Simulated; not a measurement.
# Cu2Ag2Se2, HSE06: a self-consistent calculation at fixed positions

Program: an electronic-structure code (development build), plane waves with its own PAW datasets. The cell is a known structure type with other elements put in, then strained and with its atoms displaced. It was generated, and needn't be a real material.

## Input

Lengths are in Å, energies in eV and positions fractional. Keys for the starting density, mixing and convergence are left out.

```yaml
crystal:
  lattice:
    - [2.061941, 3.423391, -0.085011]
    - [2.169252, -3.489217, -0.027689]
    - [0.221208, 0.069017, -8.253688]
  atoms:
    - { symbol: Cu, position: [0.432427, 0.580761, 0.749195], spin: 1.0 }
    - { symbol: Cu, position: [0.565137, 0.439076, 0.252963], spin: 1.0 }
    - { symbol: Ag, position: [0.997124, 0.993803, 0.495084] }
    - { symbol: Ag, position: [0.023264, 0.000955, 0.995382] }
    - { symbol: Se, position: [0.790634, 0.202678, 0.7554] }
    - { symbol: Se, position: [0.217389, 0.782361, 0.251434] }
kpoints:
  mp_grid: { grid: [3, 3, 1], shift: [0, 0, 0] }
magnetization:
  spin_polarized: true
scf:
  occupations: { method: fermi_dirac }
hamiltonian:
  pseudopotentials: { kind: paw }
  xc: hse06
basis:
  ecutwfc: 420
```

## Result

The hybrid ran on the mesh above. Its free energy and density were then corrected to a 5×5×3 mesh, by adding the change that a PBE run showed between the two meshes.

- Free energy: -39378.0877 eV per cell, -6563.0146 eV per atom (its zero depends on the PAW datasets)
- Valence electrons: 108
- k-points at the start of the run: 5
- Spin: collinear, with every site's spin moment under 0.01 μB

Electrons near each atom are the smooth valence density's integral over a sphere (radii in Å: Cu 1.40, Ag 1.40, Se 1.40). The spheres may overlap, only waves up to 11 Å⁻¹ are summed, and the values aren't ionic charges.

| Atom | Electrons |
|---|---|
| Cu 1 | 18.66 |
| Cu 2 | 18.65 |
| Ag 3 | 18.06 |
| Ag 4 | 18.04 |
| Se 5 | 15.27 |
| Se 6 | 15.25 |

Long-wave Fourier components of the smooth valence density, as the integral over the cell of the density times exp(-iG·r), in electrons:

| h k l | d, Å | Re | Im |
|---|---|---|---|
| 0 0 1 | 8.244 | -0.06 | -0.04 |
| 0 0 2 | 4.122 | -28.2 | 3.36 |
| 0 1 0 | 3.657 | 6.19 | 2.53 |
| 1 0 0 | 3.555 | 4.93 | -2.15 |
| 1 -1 0 | 3.455 | 26.7 | 0.70 |
| 0 1 1 | 3.389 | 9.91 | 0.83 |
| 1 0 1 | 3.331 | -9.84 | -1.18 |
| 0 1 -1 | 3.297 | -8.80 | -2.86 |
| 1 -1 1 | 3.207 | -33.8 | -2.05 |
| 1 0 -1 | 3.201 | 10.0 | -2.39 |
| 1 -1 -1 | 3.166 | 32.4 | -0.30 |
| 0 1 2 | 2.787 | 45.0 | -0.15 |
| 1 0 2 | 2.768 | 44.0 | 0.10 |
| 0 0 3 | 2.748 | 0.24 | -0.03 |

This state isn't known to be the ground state.
